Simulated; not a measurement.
# Ru2Cu2As2Sn4, r2SCAN: a self-consistent calculation at fixed positions

Program: an electronic-structure code (development build), plane waves with its own PAW datasets. The cell is a known structure type with other elements put in, at an estimated volume. It was generated, and needn't be a real material.

## Input

Lengths are in Å, energies in eV and positions fractional. Keys for the starting density, mixing and convergence are left out.

```yaml
crystal:
  lattice:
    - [3.915996, 0.0, 0.0]
    - [1.957998, -8.276138, 0.0]
    - [0.0, 0.0, -6.10128]
  atoms:
    - { symbol: Ru, position: [0.233, 0.64, 0.75], spin: 2.0 }
    - { symbol: Ru, position: [0.873, 0.36, 0.25], spin: 2.0 }
    - { symbol: Cu, position: [0.506, 0.092, 0.751], spin: 1.0 }
    - { symbol: Cu, position: [0.598, 0.908, 0.251], spin: 1.0 }
    - { symbol: As, position: [0.282, 0.54, 0.133] }
    - { symbol: As, position: [0.822, 0.46, 0.633] }
    - { symbol: Sn, position: [0.466, 0.168, 0.35] }
    - { symbol: Sn, position: [0.634, 0.832, 0.85] }
    - { symbol: Sn, position: [0.166, 0.768, 0.35] }
    - { symbol: Sn, position: [0.934, 0.232, 0.85] }
kpoints:
  mp_grid: { grid: [5, 2, 3], shift: [0.5, 0.0, 0.0] }
magnetization:
  spin_polarized: true
scf:
  occupations: { method: fermi_dirac }
hamiltonian:
  pseudopotentials: { kind: paw }
  xc: r2scan
basis:
  ecutwfc: 500
```

## Result

- Free energy: -58922.0642 eV per cell, -5892.2064 eV per atom (its zero depends on the PAW datasets)
- Energy extrapolated to zero smearing: -58921.9668 eV per cell
- Valence electrons: 156
- k-points at the start of the run: 16
- Spin: collinear, with every site's spin moment under 0.01 μB

Electrons near each atom are the smooth valence density's integral over a sphere (radii in Å: Ru 1.40, Cu 1.40, As 1.40, Sn 1.40). The spheres may overlap, only waves up to 11 Å⁻¹ are summed, and the values aren't ionic charges.

| Atom | Electrons |
|---|---|
| Ru 1 | 15.35 |
| Ru 2 | 15.35 |
| Cu 3 | 19.08 |
| Cu 4 | 19.08 |
| As 5 | 14.38 |
| As 6 | 14.38 |
| Sn 7 | 12.50 |
| Sn 8 | 12.50 |
| Sn 9 | 12.62 |
| Sn 10 | 12.62 |

Long-wave Fourier components of the smooth valence density, as its integral over the cell times exp(-iG·r), in electrons:

| h k l | d, Å | Re | Im |
|---|---|---|---|
| 0 1 0 | 8.276 | -0.20 | 0.00 |
| 0 1 1 | 4.911 | 5.21 | 2.47 |
| 0 1 -1 | 4.911 | -5.21 | 2.47 |
| 0 2 0 | 4.138 | -0.86 | 0.00 |
| 1 0 0 | 3.811 | -19.0 | 6.33 |
| 1 1 0 | 3.811 | -19.0 | 6.33 |
| 0 2 1 | 3.425 | 32.3 | -0.52 |
| 0 2 -1 | 3.425 | -32.3 | -0.52 |
| 1 0 1 | 3.232 | -5.23 | -0.86 |
| 1 0 -1 | 3.232 | 3.56 | -3.14 |
| 1 1 1 | 3.232 | 5.23 | 0.85 |
| 1 1 -1 | 3.232 | -3.56 | 3.13 |
| 1 2 0 | 3.193 | -53.6 | 18.2 |
| 1 -1 0 | 3.193 | -53.6 | 18.2 |

This state isn't known to be the ground state.
